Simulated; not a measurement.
# BSb, a composed functional: a self-consistent calculation at fixed positions

Program: an electronic-structure code (development build), plane waves with its own PAW datasets. The cell is a known structure type with other elements put in, then strained and with its atoms displaced. It was generated, and needn't be a real material.

## Input

Lengths are in Å, energies in eV and positions fractional. Keys for the starting density, mixing and convergence are left out.

```yaml
crystal:
  lattice:
    - [-0.031204, 2.552238, 2.496125]
    - [2.522947, -0.017397, 2.482318]
    - [2.515811, 2.531294, -0.01026]
  atoms:
    - { symbol: B, position: [0.996614, 0.011765, 0.967691] }
    - { symbol: Sb, position: [0.248594, 0.255981, 0.258978] }
kpoints:
  mp_grid: { grid: [6, 6, 6], shift: [0.5, 0.5, 0.0] }
magnetization:
  spin_polarized: false
scf:
  occupations: { method: fermi_dirac, width: 0.03 }
  lower_state_search: "off"
hamiltonian:
  pseudopotentials: { kind: paw }
  xc: { exchange: r2scan, correlation: pbesol }
basis:
  ecutwfc: 500
```

## Result

- Free energy: -6664.8856 eV per cell, -3332.4428 eV per atom (its zero depends on the PAW datasets)
- Energy extrapolated to zero smearing: -6664.8856 eV per cell
- Valence electrons: 18
- k-points at the start of the run: 108
- Spin: not polarised

Electrons near each atom are the smooth valence density's integral over a sphere (radii in Å: B 1.15, Sb 1.40). The spheres may overlap, only waves up to 11 Å⁻¹ are summed, and the values aren't ionic charges.

| Atom | Electrons |
|---|---|
| B 1 | 3.15 |
| Sb 2 | 13.56 |

Long-wave Fourier components of the smooth valence density, as the integral over the cell of the density times exp(-iG·r), in electrons:

| h k l | d, Å | Re | Im |
|---|---|---|---|
| 1 0 0 | 2.942 | 1.58 | -8.72 |
| 0 1 0 | 2.921 | 1.15 | -8.80 |
| 0 0 1 | 2.910 | 0.98 | -8.37 |
| 1 1 1 | 2.894 | 2.15 | 8.80 |
| 1 0 1 | 2.550 | -6.63 | 0.60 |
| 0 1 1 | 2.535 | -6.56 | 0.85 |
| 1 1 0 | 2.494 | -6.51 | 0.16 |
| 1 -1 0 | 1.812 | 5.45 | 0.26 |
| 1 0 -1 | 1.786 | 5.29 | 0.28 |
| 1 1 2 | 1.784 | 5.24 | -0.63 |
| 2 1 1 | 1.784 | 5.33 | -0.35 |
| 0 1 -1 | 1.782 | 5.27 | 0.03 |
| 1 2 1 | 1.769 | 5.24 | -0.60 |
| 2 0 1 | 1.542 | 0.18 | 4.10 |

This state isn't known to be the ground state.
